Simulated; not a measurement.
# Ca6S8Pb2, a composed functional: a self-consistent calculation at fixed positions

Program: an electronic-structure code (development build), plane waves with its own PAW datasets. The cell is a known structure type with other elements put in, then strained and with its atoms displaced. It was generated, and needn't be a real material.

## Input

Lengths are in Å, energies in eV and positions fractional. Keys for the starting density, mixing and convergence are left out.

```yaml
crystal:
  lattice:
    - [7.299819, 0.046763, -0.008706]
    - [0.046763, 7.187098, 0.1418]
    - [-0.008857, 0.144259, 7.544416]
  atoms:
    - { symbol: Ca, position: [0.997109, 0.498456, 0.051744] }
    - { symbol: Ca, position: [0.50037, 0.990914, 0.93153] }
    - { symbol: Ca, position: [0.500539, 0.992853, 0.436746] }
    - { symbol: Ca, position: [0.991289, 0.484593, 0.558024] }
    - { symbol: Ca, position: [0.013264, 0.991039, 0.500003] }
    - { symbol: Ca, position: [0.499754, 0.500027, 0.000246] }
    - { symbol: S, position: [0.210027, 0.165314, 0.173595] }
    - { symbol: S, position: [0.168158, 0.789907, 0.810537] }
    - { symbol: S, position: [0.79696, 0.829366, 0.18556] }
    - { symbol: S, position: [0.828176, 0.211655, 0.812568] }
    - { symbol: S, position: [0.707449, 0.333461, 0.325027] }
    - { symbol: S, position: [0.679131, 0.701238, 0.688236] }
    - { symbol: S, position: [0.279597, 0.666761, 0.327282] }
    - { symbol: S, position: [0.340602, 0.28491, 0.691981] }
    - { symbol: Pb, position: [0.001814, 0.996027, 0.00446] }
    - { symbol: Pb, position: [0.501941, 0.493507, 0.50216] }
kpoints:
  mp_grid: { grid: [3, 3, 3], shift: [0.5, 0.5, 0.5] }
magnetization:
  spin_polarized: false
scf:
  occupations: { method: fermi_dirac, width: 0.097 }
  lower_state_search: "off"
hamiltonian:
  pseudopotentials: { kind: paw }
  xc: { exchange: r2scan, correlation: pbe }
basis:
  ecutwfc: 500
```

## Result

- Free energy: -42034.4917 eV per cell, -2627.1557 eV per atom (its zero depends on the PAW datasets)
- Energy extrapolated to zero smearing: -42034.4276 eV per cell
- Valence electrons: 136
- k-points at the start of the run: 14
- Spin: not polarised

Electrons near each atom are the smooth valence density's integral over a sphere (radii in Å: Ca 1.40, S 1.32, Pb 1.40). The spheres may overlap, only waves up to 11 Å⁻¹ are summed, and the values aren't ionic charges.

| Atom | Electrons |
|---|---|
| Ca 1 | 8.31 |
| Ca 2 | 8.32 |
| Ca 3 | 8.30 |
| Ca 4 | 8.33 |
| Ca 5 | 8.28 |
| Ca 6 | 8.27 |
| S 7 | 5.46 |
| S 8 | 5.43 |
| S 9 | 5.47 |
| S 10 | 5.43 |
| S 11 | 5.48 |
| S 12 | 5.42 |
| S 13 | 5.44 |
| S 14 | 5.46 |
| Pb 15 | 12.47 |
| Pb 16 | 12.48 |

Long-wave Fourier components of the smooth valence density, as its integral over the cell times exp(-iG·r), in electrons:

| h k l | d, Å | Re | Im |
|---|---|---|---|
| 0 0 1 | 7.540 | -0.26 | 1.13 |
| 1 0 0 | 7.299 | 0.42 | 0.18 |
| 0 1 0 | 7.183 | -0.24 | 0.24 |
| 0 1 1 | 5.305 | 13.0 | -0.10 |
| 1 0 -1 | 5.252 | 12.7 | 0.61 |
| 1 0 1 | 5.237 | 12.0 | -1.12 |
| 1 1 0 | 5.153 | 11.3 | -1.28 |
| 0 1 -1 | 5.103 | 11.7 | 1.18 |
| 1 -1 0 | 5.087 | 10.7 | -2.66 |
| 1 1 1 | 4.307 | -0.43 | 0.02 |
| 1 -1 -1 | 4.276 | 0.84 | 1.74 |
| 1 1 -1 | 4.204 | -1.61 | 0.93 |
| 1 -1 1 | 4.160 | 1.31 | 0.34 |
| 0 0 2 | 3.770 | 30.3 | 1.03 |

This state isn't known to be the ground state.
